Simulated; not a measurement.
# OH, HSE06: a self-consistent calculation at fixed positions

Program: an electronic-structure code (development build), plane waves with its own PAW datasets. The system is an isolated atom, molecule or cluster in a periodic box.

## Input

Lengths are in Å, energies in eV and positions fractional. Keys for the starting density, mixing and convergence are left out.

```yaml
crystal:
  lattice:
    - [11.691699, 0.0, 0.0]
    - [0.0, 11.944751, 0.0]
    - [0.0, 0.0, 11.278972]
  atoms:
    - { symbol: O, position: [0.531966099, 0.47982969, 0.502771189], spin: 1.0 }
    - { symbol: H, position: [0.468033901, 0.52017031, 0.497228811] }
kpoints:
  mp_grid: { grid: [1, 1, 1], shift: [0, 0, 0] }
magnetization:
  spin_polarized: true
scf:
  occupations: { method: fermi_dirac }
hamiltonian:
  pseudopotentials: { kind: paw }
  xc: hse06
basis:
  ecutwfc: 420
```

## Result

- Free energy: -579.9925 eV per cell, -289.9962 eV per atom (its zero depends on the PAW datasets)
- Energy extrapolated to zero smearing: -579.9925 eV per cell
- Valence electrons: 7
- k-points at the start of the run: 1
- Spin: collinear
- Total spin moment of the cell: about 1.0 μB

Electrons near each atom are the smooth valence density's integral over a sphere (radii in Å: O 0.95, H 0.66). The spheres may overlap, only waves up to 11 Å⁻¹ are summed, and the values aren't ionic charges. The spin moments are the program's own, from other spheres that don't overlap.

| Atom | Electrons | Spin moment, μB |
|---|---|---|
| O 1 | 5.59 | 0.26 |
| H 2 | 1.28 | 0.00 |

Long-wave Fourier components of the smooth valence density, as its integral over the cell times exp(-iG·r), in electrons:

| h k l | d, Å | Re | Im |
|---|---|---|---|
| 0 1 0 | 11.945 | -6.76 | -0.71 |
| 1 0 0 | 11.692 | -6.68 | 1.12 |
| 0 0 1 | 11.279 | -6.83 | 0.10 |
| 1 1 0 | 8.355 | 6.60 | -0.40 |
| 1 -1 0 | 8.355 | 6.31 | -1.76 |
| 0 1 1 | 8.201 | 6.62 | 0.59 |
| 0 1 -1 | 8.201 | 6.58 | 0.78 |
| 1 0 1 | 8.117 | 6.50 | -1.18 |
| 1 0 -1 | 8.117 | 6.54 | -0.99 |
| 1 1 1 | 6.714 | -6.45 | 0.48 |
| 1 1 -1 | 6.714 | -6.45 | 0.30 |
| 1 -1 1 | 6.714 | -6.12 | 1.80 |
| 1 -1 -1 | 6.714 | -6.20 | 1.62 |
| 0 2 0 | 5.972 | 6.11 | 1.29 |

This state isn't known to be the ground state.
